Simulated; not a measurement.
# Pb3PS3, a composed functional: a self-consistent calculation at fixed positions

Program: an electronic-structure code (development build), plane waves with its own PAW datasets. The cell is a known structure type with other elements put in, at an estimated volume. It was generated, and needn't be a real material.

## Input

Lengths are in Å, energies in eV and positions fractional. Keys for the starting density, mixing and convergence are left out.

```yaml
crystal:
  lattice:
    - [5.954562, 0.0, 0.0]
    - [-1.628307, 5.727598, 0.0]
    - [-1.628307, -2.155745, 5.306429]
  atoms:
    - { symbol: Pb, position: [0.9957, 0.9957, 0.6088] }
    - { symbol: Pb, position: [0.6088, 0.9957, 0.9957] }
    - { symbol: Pb, position: [0.9957, 0.6088, 0.9957] }
    - { symbol: P, position: [0.4458, 0.4458, 0.4458] }
    - { symbol: S, position: [0.431, 0.431, 0.067] }
    - { symbol: S, position: [0.067, 0.431, 0.431] }
    - { symbol: S, position: [0.431, 0.067, 0.431] }
kpoints:
  mp_grid: { grid: [4, 4, 4], shift: [0.5, 0.5, 0.5] }
magnetization:
  spin_polarized: false
scf:
  occupations: { method: methfessel_paxton, width: 0.218 }
  lower_state_search: "off"
hamiltonian:
  pseudopotentials: { kind: paw }
  xc: { exchange: r2scan, correlation: pbe }
basis:
  ecutwfc: 500
```

## Result

- Free energy: -39234.8747 eV per cell, -5604.9821 eV per atom (its zero depends on the PAW datasets)
- Energy extrapolated to zero smearing: -39234.8757 eV per cell
- Valence electrons: 65
- k-points at the start of the run: 10
- Spin: not polarised

Electrons near each atom are the smooth valence density's integral over a sphere (radii in Å: Pb 1.40, P 1.39, S 1.32). The spheres may overlap, only waves up to 11 Å⁻¹ are summed, and the values aren't ionic charges.

| Atom | Electrons |
|---|---|
| Pb 1 | 11.82 |
| Pb 2 | 11.82 |
| Pb 3 | 11.82 |
| P 4 | 4.62 |
| S 5 | 5.32 |
| S 6 | 5.32 |
| S 7 | 5.32 |

Long-wave Fourier components of the smooth valence density, as its integral over the cell times exp(-iG·r), in electrons:

| h k l | d, Å | Re | Im |
|---|---|---|---|
| 0 1 0 | 5.306 | 6.12 | 0.65 |
| 1 0 0 | 5.306 | 6.12 | 0.65 |
| 0 0 1 | 5.306 | 6.12 | 0.65 |
| 0 1 -1 | 4.752 | -3.53 | 0.00 |
| 1 0 -1 | 4.752 | -3.53 | 0.00 |
| 1 -1 0 | 4.752 | -3.53 | 0.00 |
| 1 1 -1 | 3.540 | -14.9 | 4.78 |
| 1 -1 1 | 3.540 | -14.9 | 4.78 |
| 1 -1 -1 | 3.540 | -14.9 | -4.78 |
| 0 1 1 | 3.198 | -7.06 | 13.3 |
| 1 0 1 | 3.198 | -7.06 | 13.3 |
| 1 1 0 | 3.198 | -7.06 | 13.3 |
| 0 1 -2 | 2.839 | -0.52 | 8.18 |
| 0 2 -1 | 2.839 | -0.52 | -8.18 |

This state isn't known to be the ground state.
